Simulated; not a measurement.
# ZnY, a composed functional: a self-consistent calculation at fixed positions

Program: an electronic-structure code (development build), plane waves with its own PAW datasets. The cell is a known structure type with other elements put in, then strained and with its atoms displaced. It was generated, and needn't be a real material.

## Input

Lengths are in Å, energies in eV and positions fractional. Keys for the starting density, mixing and convergence are left out.

```yaml
crystal:
  lattice:
    - [3.795207, 0.022536, -0.023021]
    - [0.022536, 3.825649, 0.020157]
    - [-0.023021, 0.020157, 3.788978]
  atoms:
    - { symbol: Zn, position: [0.956947, 0.981065, 0.007223] }
    - { symbol: "Y", position: [0.471257, 0.489819, 0.495252] }
kpoints:
  mp_grid: { grid: [5, 5, 5], shift: [0.0, 0.0, 0.0] }
magnetization:
  spin_polarized: false
scf:
  occupations: { method: tetrahedron }
  lower_state_search: "off"
hamiltonian:
  pseudopotentials: { kind: paw }
  xc: { exchange: r2scan, correlation: pbe }
basis:
  ecutwfc: 500
```

## Result

- Free energy: -7184.6211 eV per cell, -3592.3105 eV per atom (its zero depends on the PAW datasets)
- Valence electrons: 23
- k-points at the start of the run: 63
- Spin: not polarised

Electrons near each atom are the smooth valence density's integral over a sphere (radii in Å: Zn 1.40, Y 1.40). The spheres may overlap, only waves up to 11 Å⁻¹ are summed, and the values aren't ionic charges.

| Atom | Electrons |
|---|---|
| Zn 1 | 11.06 |
| Y 2 | 8.67 |

Long-wave Fourier components of the smooth valence density, as its integral over the cell times exp(-iG·r), in electrons:

| h k l | d, Å | Re | Im |
|---|---|---|---|
| 0 1 0 | 3.825 | 2.94 | 0.72 |
| 1 0 0 | 3.795 | 2.77 | 1.38 |
| 0 0 1 | 3.789 | 3.01 | -0.63 |
| 1 1 0 | 2.710 | 11.7 | 4.11 |
| 0 1 1 | 2.706 | 12.4 | 1.01 |
| 1 0 -1 | 2.698 | 12.0 | 3.14 |
| 1 -1 0 | 2.678 | 12.2 | 1.71 |
| 0 1 -1 | 2.678 | 12.2 | 1.44 |
| 1 0 1 | 2.665 | 12.0 | 2.68 |
| 1 1 -1 | 2.205 | 2.76 | 2.13 |
| 1 -1 -1 | 2.204 | 3.20 | 1.03 |
| 1 1 1 | 2.203 | 3.05 | 1.35 |
| 1 -1 1 | 2.171 | 3.33 | 0.22 |
| 0 2 0 | 1.913 | 8.62 | 1.79 |

This state isn't known to be the ground state.
